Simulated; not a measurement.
# Ru2O4, r2SCANh: a self-consistent calculation at fixed positions

Program: an electronic-structure code (development build), plane waves with its own PAW datasets. The cell is strained, with displaced atoms. It was generated, and needn't be a real material.

## Input

Lengths are in Å, energies in eV and positions fractional. Keys for the starting density, mixing and convergence are left out.

```yaml
crystal:
  lattice:
    - [4.666693, 0.087335, -0.059747]
    - [0.087335, 4.569095, -0.096585]
    - [-0.041321, -0.066798, 3.086179]
  atoms:
    - { symbol: Ru, position: [0.98297, 0.982214, 0.959409] }
    - { symbol: Ru, position: [0.487053, 0.535204, 0.506896] }
    - { symbol: O, position: [0.282825, 0.347043, 0.041536] }
    - { symbol: O, position: [0.204201, 0.806186, 0.491893] }
    - { symbol: O, position: [0.716601, 0.651935, 0.985322] }
    - { symbol: O, position: [0.822392, 0.18296, 0.513829] }
kpoints:
  mp_grid: { grid: [3, 3, 4], shift: [0, 0, 0] }
magnetization:
  spin_polarized: false
scf:
  occupations: { method: fermi_dirac, width: 0.0104 }
hamiltonian:
  pseudopotentials: { kind: paw }
  xc: r2scanh
basis:
  ecutwfc: 500
```

## Result

The hybrid ran on the mesh above. Its free energy and density were then corrected to a 4×4×6 mesh, by adding the change that an r2SCAN run showed between the two meshes.

- Free energy: -14048.2376 eV per cell, -2341.3729 eV per atom (its zero depends on the PAW datasets)
- Valence electrons: 56
- k-points at the start of the run: 19
- Spin: not polarised

Electrons near each atom are the smooth valence density's integral over a sphere (radii in Å: Ru 1.40, O 0.95). The spheres may overlap, only waves up to 11 Å⁻¹ are summed, and the values aren't ionic charges.

| Atom | Electrons |
|---|---|
| Ru 1 | 15.71 |
| Ru 2 | 16.01 |
| O 3 | 5.68 |
| O 4 | 5.87 |
| O 5 | 5.77 |
| O 6 | 5.76 |

Long-wave Fourier components of the smooth valence density, as the integral over the cell of the density times exp(-iG·r), in electrons:

| h k l | d, Å | Re | Im |
|---|---|---|---|
| 1 0 0 | 4.663 | 1.62 | -0.02 |
| 0 1 0 | 4.564 | -1.88 | 4.16 |
| 1 1 0 | 3.324 | 23.1 | 0.35 |
| 1 -1 0 | 3.203 | 21.3 | 3.75 |
| 0 0 1 | 3.083 | -0.40 | 2.28 |
| 0 1 -1 | 2.606 | 9.40 | -3.13 |
| 1 0 -1 | 2.602 | 13.7 | -0.04 |
| 1 0 1 | 2.543 | 9.30 | 3.76 |
| 0 1 1 | 2.506 | 7.08 | 1.15 |
| 2 0 0 | 2.332 | 2.44 | 3.61 |
| 1 1 -1 | 2.317 | -12.6 | 0.14 |
| 0 2 0 | 2.282 | 5.87 | -1.83 |
| 1 -1 1 | 2.235 | 11.3 | -1.32 |
| 1 -1 -1 | 2.208 | 10.9 | -4.09 |

This state isn't known to be the ground state.
